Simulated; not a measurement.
# NaScSe2, PBE: a self-consistent calculation at fixed positions

Program: an electronic-structure code (development build), plane waves with its own PAW datasets. The cell is strained, with displaced atoms. It was generated, and needn't be a real material.

## Input

Lengths are in Å, energies in eV and positions fractional. Keys for the starting density, mixing and convergence are left out.

```yaml
crystal:
  lattice:
    - [1.801549, 3.383173, -0.043243]
    - [-1.988818, 3.491294, -0.044132]
    - [0.06399, -2.380336, 7.344722]
  atoms:
    - { symbol: Na, position: [0.973288, 0.041456, 0.002008] }
    - { symbol: Sc, position: [0.425504, 0.549823, 0.494744] }
    - { symbol: Se, position: [0.268417, 0.217686, 0.724049] }
    - { symbol: Se, position: [0.710581, 0.757226, 0.278373] }
kpoints:
  mp_grid: { grid: [6, 5, 3], shift: [0.5, 0.5, 0.0] }
magnetization:
  spin_polarized: false
scf:
  occupations: { method: fermi_dirac }
  lower_state_search: "off"
hamiltonian:
  pseudopotentials: { kind: paw }
  xc: pbe
basis:
  ecutwfc: 420
```

## Result

- Free energy: -14566.4784 eV per cell, -3641.6196 eV per atom (its zero depends on the PAW datasets)
- Energy extrapolated to zero smearing: -14566.4783 eV per cell
- Valence electrons: 52
- k-points at the start of the run: 45
- Spin: not polarised

Electrons near each atom are the smooth valence density's integral over a sphere (radii in Å: Na 1.40, Sc 1.40, Se 1.40). The spheres may overlap, only waves up to 11 Å⁻¹ are summed, and the values aren't ionic charges.

| Atom | Electrons |
|---|---|
| Na 1 | 8.26 |
| Sc 2 | 9.45 |
| Se 3 | 15.07 |
| Se 4 | 15.12 |

Long-wave Fourier components of the smooth valence density, as its integral over the cell times exp(-iG·r), in electrons:

| h k l | d, Å | Re | Im |
|---|---|---|---|
| 0 0 1 | 7.314 | -6.45 | -0.37 |
| 0 0 2 | 3.657 | -8.82 | 0.65 |
| 1 1 -1 | 3.404 | 5.39 | -0.59 |
| 0 1 0 | 3.350 | 3.11 | 0.56 |
| 0 1 -1 | 3.255 | -10.0 | -5.98 |
| 1 1 0 | 3.253 | -9.33 | -2.94 |
| 1 0 0 | 3.199 | -3.26 | -2.11 |
| 1 0 -1 | 3.118 | -8.46 | 2.43 |
| 1 1 -2 | 2.943 | 32.3 | 3.27 |
| 0 1 1 | 2.873 | 32.3 | -1.98 |
| 1 0 1 | 2.775 | 32.1 | 4.99 |
| 0 1 -2 | 2.701 | 5.25 | 1.08 |
| 1 1 1 | 2.672 | 3.03 | -1.40 |
| 1 0 -2 | 2.622 | 10.9 | -0.22 |

This state isn't known to be the ground state.
